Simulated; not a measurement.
# KAs4O6Br, PBE: a self-consistent calculation at fixed positions

Program: an electronic-structure code (development build), plane waves with its own PAW datasets. The cell is a slab in vacuum. It was generated, and needn't be a real material.

## Input

Lengths are in Å, energies in eV and positions fractional. Keys for the starting density, mixing and convergence are left out.

```yaml
crystal:
  lattice:
    - [5.141685, 0.0, 0.0]
    - [-2.522633, -4.471615, 0.0]
    - [0.0, 0.0, 24.88152902]
  atoms:
    - { symbol: K, position: [0.993282, 0.985732, 0.59635768] }
    - { symbol: As, position: [0.683794, 0.351841, 0.49303673] }
    - { symbol: As, position: [0.342214, 0.656798, 0.49083361] }
    - { symbol: As, position: [0.663795, 0.343162, 0.34376225] }
    - { symbol: As, position: [0.334759, 0.692589, 0.34161888] }
    - { symbol: O, position: [0.987134, 0.486837, 0.52879283] }
    - { symbol: O, position: [0.500001, 0.499028, 0.52713904] }
    - { symbol: O, position: [0.521541, 0.025651, 0.5315403] }
    - { symbol: O, position: [0.482828, 0.990251, 0.65693312] }
    - { symbol: O, position: [0.493885, 0.502764, 0.65838112] }
    - { symbol: O, position: [0.010547, 0.496579, 0.65756875] }
    - { symbol: Br, position: [0.040899, 0.034751, 0.41775059] }
kpoints:
  mp_grid: { grid: [4, 4, 1], shift: [0.5, 0.5, 0.0] }
magnetization:
  spin_polarized: false
scf:
  occupations: { method: fermi_dirac, width: 0.0158 }
  lower_state_search: "off"
hamiltonian:
  pseudopotentials: { kind: paw }
  xc: pbe
efield:
  axis: 3
  dipole_correction: true
  amplitude: 0.161
basis:
  ecutwfc: 420
```

## Result

- Free energy: -27131.9112 eV per cell, -2260.9926 eV per atom (its zero depends on the PAW datasets)
- Energy extrapolated to zero smearing: -27131.8897 eV per cell
- Valence electrons: 112
- k-points at the start of the run: 8
- Spin: not polarised

Electrons near each atom are the smooth valence density's integral over a sphere (radii in Å: K 1.40, As 1.40, O 0.95, Br 1.40). The spheres may overlap, only waves up to 11 Å⁻¹ are summed, and the values aren't ionic charges.

| Atom | Electrons |
|---|---|
| K 1 | 7.81 |
| As 2 | 16.18 |
| As 3 | 15.12 |
| As 4 | 13.46 |
| As 5 | 13.47 |
| O 6 | 5.92 |
| O 7 | 5.98 |
| O 8 | 5.76 |
| O 9 | 5.06 |
| O 10 | 5.06 |
| O 11 | 5.06 |
| Br 12 | 5.98 |

Long-wave Fourier components of the smooth valence density, as its integral over the cell times exp(-iG·r), in electrons:

| h k l | d, Å | Re | Im |
|---|---|---|---|
| 0 0 1 | 24.881 | -86.8 | -6.44 |
| 0 0 2 | 12.441 | 33.2 | 4.86 |
| 0 0 3 | 8.294 | 4.15 | 4.32 |
| 0 0 4 | 6.220 | 0.28 | -13.0 |
| 0 0 5 | 4.976 | -32.0 | 13.7 |
| 1 0 0 | 4.478 | -23.1 | 0.01 |
| 0 1 0 | 4.472 | -24.0 | 0.11 |
| 1 -1 0 | 4.437 | -22.6 | -1.11 |
| 1 0 1 | 4.407 | 16.5 | 6.39 |
| 1 0 -1 | 4.407 | 17.1 | -7.90 |
| 0 1 1 | 4.401 | 18.8 | 6.79 |
| 0 1 -1 | 4.401 | 17.9 | -5.51 |
| 1 -1 1 | 4.368 | 14.9 | 7.92 |
| 1 -1 -1 | 4.368 | 17.5 | -6.53 |

This state isn't known to be the ground state.
